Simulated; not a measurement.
# Zn2Te2N4H8, revPBE: a self-consistent calculation at fixed positions

Program: an electronic-structure code (development build), plane waves with its own PAW datasets. The cell is disordered. It was generated, and needn't be a real material.

## Input

Lengths are in Å, energies in eV and positions fractional. Keys for the starting density, mixing and convergence are left out.

```yaml
crystal:
  lattice:
    - [5.676748, 0.44494, -0.367934]
    - [-0.149638, 5.913359, 0.381772]
    - [-0.844436, -0.188236, 6.845896]
  atoms:
    - { symbol: Zn, position: [0.094619, 0.716026, 0.72825] }
    - { symbol: Zn, position: [0.640179, 0.543104, 0.861254] }
    - { symbol: Te, position: [0.817243, 0.146598, 0.366875] }
    - { symbol: Te, position: [0.203964, 0.20439, 0.798858] }
    - { symbol: "N", position: [0.465488, 0.898629, 0.562717] }
    - { symbol: "N", position: [0.048976, 0.468862, 0.14587] }
    - { symbol: H, position: [0.791694, 0.587658, 0.284147] }
    - { symbol: H, position: [0.51393, 0.851746, 0.178806] }
    - { symbol: H, position: [0.834862, 0.13142, 0.936804] }
    - { symbol: H, position: [0.706503, 0.910511, 0.026909] }
    - { symbol: "N", position: [0.06674, 0.876424, 0.113929] }
    - { symbol: "N", position: [0.446421, 0.532177, 0.278814] }
    - { symbol: H, position: [0.01964, 0.745926, 0.374821] }
    - { symbol: H, position: [0.742933, 0.740248, 0.47324] }
    - { symbol: H, position: [0.578197, 0.209999, 0.641756] }
    - { symbol: H, position: [0.590679, 0.179013, 0.022531] }
kpoints:
  mp_grid: { grid: [3, 3, 3], shift: [0.5, 0.0, 0.0] }
magnetization:
  spin_polarized: false
scf:
  occupations: { method: gaussian, width: 0.298 }
  lower_state_search: "off"
hamiltonian:
  pseudopotentials: { kind: paw }
  xc: revpbe
basis:
  ecutwfc: 420
```

## Result

- Free energy: -22256.2524 eV per cell, -1391.0158 eV per atom (its zero depends on the PAW datasets)
- Energy extrapolated to zero smearing: -22256.0823 eV per cell
- Valence electrons: 84
- k-points at the start of the run: 14
- Spin: not polarised

Electrons near each atom are the smooth valence density's integral over a sphere (radii in Å: Zn 1.40, Te 1.40, N 1.02, H 0.66). The spheres may overlap, only waves up to 11 Å⁻¹ are summed, and the values aren't ionic charges.

| Atom | Electrons |
|---|---|
| Zn 1 | 10.75 |
| Zn 2 | 10.67 |
| Te 3 | 13.67 |
| Te 4 | 13.79 |
| N 5 | 4.16 |
| N 6 | 4.15 |
| H 7 | 0.44 |
| H 8 | 0.43 |
| H 9 | 0.46 |
| H 10 | 0.45 |
| N 11 | 4.15 |
| N 12 | 4.11 |
| H 13 | 0.44 |
| H 14 | 0.45 |
| H 15 | 0.46 |
| H 16 | 0.49 |

Long-wave Fourier components of the smooth valence density, as its integral over the cell times exp(-iG·r), in electrons:

| h k l | d, Å | Re | Im |
|---|---|---|---|
| 0 0 1 | 6.769 | 2.28 | 11.0 |
| 0 1 0 | 5.913 | -0.88 | -3.53 |
| 1 0 0 | 5.595 | 9.82 | -0.04 |
| 1 0 -1 | 4.782 | -15.3 | -4.93 |
| 0 1 1 | 4.567 | -14.7 | -3.45 |
| 0 1 -1 | 4.347 | -6.31 | 5.57 |
| 1 1 0 | 4.185 | 8.92 | -2.49 |
| 1 0 1 | 3.959 | 16.4 | -5.53 |
| 1 -1 0 | 3.953 | 3.93 | -0.48 |
| 1 1 -1 | 3.743 | -12.7 | 7.03 |
| 1 -1 -1 | 3.694 | -4.34 | -20.3 |
| 1 1 1 | 3.401 | 1.96 | -17.6 |
| 0 0 2 | 3.385 | -19.4 | 14.1 |
| 1 -1 1 | 3.189 | 27.9 | -0.07 |

This state isn't known to be the ground state.
